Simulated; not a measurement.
# F4Cl4Sn4, r2SCAN: a self-consistent calculation at fixed positions

Program: an electronic-structure code (development build), plane waves with its own PAW datasets. The cell is a slab in vacuum. It was generated, and needn't be a real material.

## Input

Lengths are in Å, energies in eV and positions fractional. Keys for the starting density, mixing and convergence are left out.

```yaml
crystal:
  lattice:
    - [6.165737, 0.0, 0.0]
    - [0.423499, -10.330876, 0.0]
    - [0.0, 0.0, 12.491054]
  atoms:
    - { symbol: F, position: [0.436834, 0.520964, 0.270152] }
    - { symbol: F, position: [0.090226, 0.0151, 0.09041] }
    - { symbol: F, position: [0.911191, 0.97049, 0.24782] }
    - { symbol: F, position: [0.580258, 0.483679, 0.092925] }
    - { symbol: Cl, position: [0.436657, 0.860648, 0.26349] }
    - { symbol: Cl, position: [0.129334, 0.355221, 0.097649] }
    - { symbol: Cl, position: [0.873063, 0.643809, 0.258346] }
    - { symbol: Cl, position: [0.622843, 0.146803, 0.082024] }
    - { symbol: Sn, position: [0.23927, 0.090151, 0.274611] }
    - { symbol: Sn, position: [0.298945, 0.578519, 0.104629] }
    - { symbol: Sn, position: [0.729128, 0.418681, 0.269717] }
    - { symbol: Sn, position: [0.795396, 0.911051, 0.098061] }
kpoints:
  mp_grid: { grid: [3, 2, 1], shift: [0.5, 0.5, 0.0] }
magnetization:
  spin_polarized: false
scf:
  occupations: { method: fermi_dirac, width: 0.0849 }
  lower_state_search: "off"
hamiltonian:
  pseudopotentials: { kind: paw }
  xc: r2scan
basis:
  ecutwfc: 500
```

## Result

- Free energy: -31734.3329 eV per cell, -2644.5277 eV per atom (its zero depends on the PAW datasets)
- Energy extrapolated to zero smearing: -31734.3329 eV per cell
- Valence electrons: 112
- k-points at the start of the run: 3
- Spin: not polarised

Electrons near each atom are the smooth valence density's integral over a sphere (radii in Å: F 0.96, Cl 1.28, Sn 1.40). The spheres may overlap, only waves up to 11 Å⁻¹ are summed, and the values aren't ionic charges.

| Atom | Electrons |
|---|---|
| F 1 | 6.74 |
| F 2 | 6.69 |
| F 3 | 6.71 |
| F 4 | 6.75 |
| Cl 5 | 6.16 |
| Cl 6 | 6.17 |
| Cl 7 | 6.19 |
| Cl 8 | 6.15 |
| Sn 9 | 11.77 |
| Sn 10 | 12.12 |
| Sn 11 | 12.00 |
| Sn 12 | 12.03 |

Long-wave Fourier components of the smooth valence density, as the integral over the cell of the density times exp(-iG·r), in electrons:

| h k l | d, Å | Re | Im |
|---|---|---|---|
| 0 0 1 | 12.491 | 39.3 | -84.4 |
| 0 1 0 | 10.331 | -0.69 | 0.39 |
| 0 1 1 | 7.961 | 1.64 | 2.42 |
| 0 1 -1 | 7.961 | -0.05 | -0.20 |
| 0 0 2 | 6.245 | -30.2 | -36.1 |
| 1 0 0 | 6.161 | -3.11 | 2.49 |
| 1 0 1 | 5.525 | 2.61 | 3.29 |
| 1 0 -1 | 5.525 | -1.42 | -1.80 |
| 1 1 0 | 5.389 | 16.4 | -0.32 |
| 0 1 2 | 5.345 | 4.91 | -0.96 |
| 0 1 -2 | 5.345 | -1.44 | -0.70 |
| 1 -1 0 | 5.198 | 22.4 | -0.19 |
| 0 2 0 | 5.165 | 41.1 | 1.06 |
| 1 1 1 | 4.948 | 1.83 | 4.51 |

This state isn't known to be the ground state.
